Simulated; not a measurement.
# ScAg2In, a composed functional: a self-consistent calculation at fixed positions

Program: an electronic-structure code (development build), plane waves with its own PAW datasets. The cell is a crystal's, with a point defect. It was generated, and needn't be a real material.

## Input

Lengths are in Å, energies in eV and positions fractional. Keys for the starting density, mixing and convergence are left out.

```yaml
crystal:
  lattice:
    - [0.017753, 3.338215, 3.288996]
    - [3.337799, 0.04167, 3.265078]
    - [3.305304, 3.281803, 0.074165]
  atoms:
    - { symbol: Sc, position: [0.604053, 0.467625, 0.478792] }
    - { symbol: Ag, position: [0.042761, 0.960111, 0.000546] }
    - { symbol: In, position: [0.309783, 0.253624, 0.203618] }
    - { symbol: Ag, position: [0.895619, 0.688482, 0.710263] }
kpoints:
  mp_grid: { grid: [5, 5, 5], shift: [0.0, 0.0, 0.0] }
magnetization:
  spin_polarized: false
scf:
  occupations: { method: methfessel_paxton, width: 0.0133 }
  lower_state_search: "off"
hamiltonian:
  pseudopotentials: { kind: paw }
  xc:
    exchange: { pbe: { weight: 1.0, kappa: 0.683, mu: 0.1067 } }
    correlation: lyp
basis:
  ecutwfc: 420
```

## Result

- Free energy: -22591.3268 eV per cell, -5647.8317 eV per atom (its zero depends on the PAW datasets)
- Energy extrapolated to zero smearing: -22591.3268 eV per cell
- Valence electrons: 62
- k-points at the start of the run: 63
- Spin: not polarised

Electrons near each atom are the smooth valence density's integral over a sphere (radii in Å: Sc 1.40, Ag 1.40, In 1.40). The spheres may overlap, only waves up to 11 Å⁻¹ are summed, and the values aren't ionic charges.

| Atom | Electrons |
|---|---|
| Sc 1 | 9.72 |
| Ag 2 | 18.27 |
| In 3 | 11.77 |
| Ag 4 | 18.28 |

Long-wave Fourier components of the smooth valence density, as the integral over the cell of the density times exp(-iG·r), in electrons:

| h k l | d, Å | Re | Im |
|---|---|---|---|
| 1 1 1 | 3.840 | 4.38 | -2.93 |
| 1 0 0 | 3.812 | 16.3 | 1.19 |
| 0 1 0 | 3.774 | 1.05 | 6.52 |
| 0 0 1 | 3.724 | 6.06 | 4.38 |
| 0 1 1 | 3.312 | 0.78 | -4.65 |
| 1 0 1 | 3.288 | 0.12 | 1.97 |
| 1 1 0 | 3.239 | 0.41 | 6.67 |
| 2 1 1 | 2.343 | 21.3 | -19.0 |
| 1 -1 0 | 2.339 | 20.1 | -20.4 |
| 1 2 1 | 2.334 | 30.4 | 2.05 |
| 1 1 2 | 2.328 | 30.5 | -0.38 |
| 1 0 -1 | 2.298 | 21.2 | -18.6 |
| 0 1 -1 | 2.273 | 29.2 | 2.39 |
| 1 2 2 | 2.003 | 1.81 | 4.95 |

This state isn't known to be the ground state.
